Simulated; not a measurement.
# Ge2Mn6C2, PBE: a self-consistent calculation at fixed positions

Program: an electronic-structure code (development build), plane waves with its own PAW datasets. The cell is strained, with displaced atoms. It was generated, and needn't be a real material.

## Input

Lengths are in Å, energies in eV and positions fractional. Keys for the starting density, mixing and convergence are left out.

```yaml
crystal:
  lattice:
    - [0.166514, 5.430867, -0.007619]
    - [5.404984, 0.166514, -0.022424]
    - [2.802563, 2.804403, -4.076024]
  atoms:
    - { symbol: Ge, position: [0.733289, 0.256822, 0.498271] }
    - { symbol: Ge, position: [0.247776, 0.735525, 0.511261] }
    - { symbol: Mn, position: [0.708846, 0.21029, 0.990213] }
    - { symbol: Mn, position: [0.215697, 0.289043, 0.999132] }
    - { symbol: Mn, position: [0.311705, 0.795865, 0.010834] }
    - { symbol: Mn, position: [0.800412, 0.701063, 0.006017] }
    - { symbol: C, position: [0.99873, 0.995491, 0.994857] }
    - { symbol: C, position: [0.484647, 0.518112, 0.996635] }
    - { symbol: Mn, position: [0.269264, 0.241838, 0.49867] }
    - { symbol: Mn, position: [0.74232, 0.769777, 0.500031] }
kpoints:
  mp_grid: { grid: [4, 4, 5], shift: [0.5, 0.0, 0.5] }
magnetization:
  spin_polarized: false
scf:
  occupations: { method: fermi_dirac }
  lower_state_search: "off"
hamiltonian:
  pseudopotentials: { kind: paw }
  xc: pbe
total_charge: -1
basis:
  ecutwfc: 420
```

## Result

- Free energy: -32468.3511 eV per cell, -3246.8351 eV per atom (its zero depends on the PAW datasets)
- Energy extrapolated to zero smearing: -32468.0819 eV per cell
- Valence electrons: 127
- k-points at the start of the run: 40
- Spin: not polarised

Electrons near each atom are the smooth valence density's integral over a sphere (radii in Å: Ge 1.40, Mn 1.40, C 1.06). The spheres may overlap, only waves up to 11 Å⁻¹ are summed, and the values aren't ionic charges.

| Atom | Electrons |
|---|---|
| Ge 1 | 13.20 |
| Ge 2 | 13.16 |
| Mn 3 | 15.14 |
| Mn 4 | 15.04 |
| Mn 5 | 15.52 |
| Mn 6 | 15.09 |
| C 7 | 4.17 |
| C 8 | 4.30 |
| Mn 9 | 14.95 |
| Mn 10 | 14.92 |

Long-wave Fourier components of the smooth valence density, as its integral over the cell times exp(-iG·r), in electrons:

| h k l | d, Å | Re | Im |
|---|---|---|---|
| 1 0 1 | 4.515 | 1.67 | -0.08 |
| 0 1 1 | 4.512 | 0.20 | 0.29 |
| 1 0 0 | 4.505 | -4.55 | -0.08 |
| 0 1 0 | 4.478 | 0.49 | -0.01 |
| 0 0 1 | 4.061 | 7.85 | 0.26 |
| 1 1 1 | 3.949 | 2.67 | -3.43 |
| 1 -1 0 | 3.713 | 3.81 | -0.78 |
| 1 1 2 | 2.842 | -2.11 | 1.74 |
| 1 1 0 | 2.820 | -0.53 | 2.08 |
| 1 -1 -1 | 2.746 | 0.44 | 1.30 |
| 1 -1 1 | 2.735 | -0.11 | -0.10 |
| 2 0 1 | 2.712 | 10.1 | 4.79 |
| 0 2 1 | 2.699 | 8.45 | -1.36 |
| 0 1 2 | 2.428 | 4.79 | 0.08 |

This state isn't known to be the ground state.
